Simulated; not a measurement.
# Cs2TeBr6, a composed functional: a self-consistent calculation at fixed positions

Program: an electronic-structure code (development build), plane waves with its own PAW datasets. The cell is strained, with displaced atoms. It was generated, and needn't be a real material.

## Input

Lengths are in Å, energies in eV and positions fractional. Keys for the starting density, mixing and convergence are left out.

```yaml
crystal:
  lattice:
    - [0.019683, 5.48727, 5.635492]
    - [5.447684, 0.02278, 5.632395]
    - [5.528117, 5.564606, -0.057653]
  atoms:
    - { symbol: Cs, position: [0.204328, 0.274719, 0.253719] }
    - { symbol: Cs, position: [0.754393, 0.721547, 0.758908] }
    - { symbol: Te, position: [0.996635, 0.992931, 0.030029] }
    - { symbol: Br, position: [0.75168, 0.221961, 0.263874] }
    - { symbol: Br, position: [0.193747, 0.794261, 0.231816] }
    - { symbol: Br, position: [0.228651, 0.732721, 0.770975] }
    - { symbol: Br, position: [0.751253, 0.273692, 0.735556] }
    - { symbol: Br, position: [0.261127, 0.230724, 0.770429] }
    - { symbol: Br, position: [0.769256, 0.742171, 0.258104] }
kpoints:
  mp_grid: { grid: [3, 3, 3], shift: [0.5, 0.0, 0.5] }
magnetization:
  spin_polarized: false
scf:
  occupations: { method: cold, width: 0.0278 }
  lower_state_search: "off"
hamiltonian:
  pseudopotentials: { kind: paw }
  xc:
    exchange: { pbe: { weight: 1.0, kappa: 1.191, mu: 0.2718 } }
    correlation: pbesol
basis:
  ecutwfc: 420
```

## Result

- Free energy: -35470.2229 eV per cell, -3941.1359 eV per atom (its zero depends on the PAW datasets)
- Energy extrapolated to zero smearing: -35470.2229 eV per cell
- Valence electrons: 76
- k-points at the start of the run: 14
- Spin: not polarised

Electrons near each atom are the smooth valence density's integral over a sphere (radii in Å: Cs 1.40, Te 1.40, Br 1.40). The spheres may overlap, only waves up to 11 Å⁻¹ are summed, and the values aren't ionic charges.

| Atom | Electrons |
|---|---|
| Cs 1 | 6.69 |
| Cs 2 | 6.69 |
| Te 3 | 14.13 |
| Br 4 | 6.13 |
| Br 5 | 6.37 |
| Br 6 | 6.06 |
| Br 7 | 6.08 |
| Br 8 | 6.05 |
| Br 9 | 6.08 |

Long-wave Fourier components of the smooth valence density, as the integral over the cell of the density times exp(-iG·r), in electrons:

| h k l | d, Å | Re | Im |
|---|---|---|---|
| 0 0 1 | 6.492 | 14.6 | -2.22 |
| 1 1 1 | 6.404 | 15.0 | -1.29 |
| 1 0 0 | 6.371 | 18.9 | 1.07 |
| 0 1 0 | 6.366 | 12.9 | 0.32 |
| 1 1 0 | 5.662 | 11.4 | 0.97 |
| 1 0 1 | 5.514 | 12.0 | -8.71 |
| 0 1 1 | 5.477 | 11.4 | -3.13 |
| 0 1 -1 | 3.969 | 11.7 | 6.34 |
| 1 0 -1 | 3.958 | 11.4 | 3.02 |
| 2 1 1 | 3.931 | 12.0 | 2.05 |
| 1 1 2 | 3.921 | 11.2 | -5.68 |
| 1 2 1 | 3.916 | 11.6 | -3.01 |
| 1 -1 0 | 3.851 | 11.9 | -3.08 |
| 1 1 -1 | 3.421 | 8.64 | 2.64 |

This state isn't known to be the ground state.
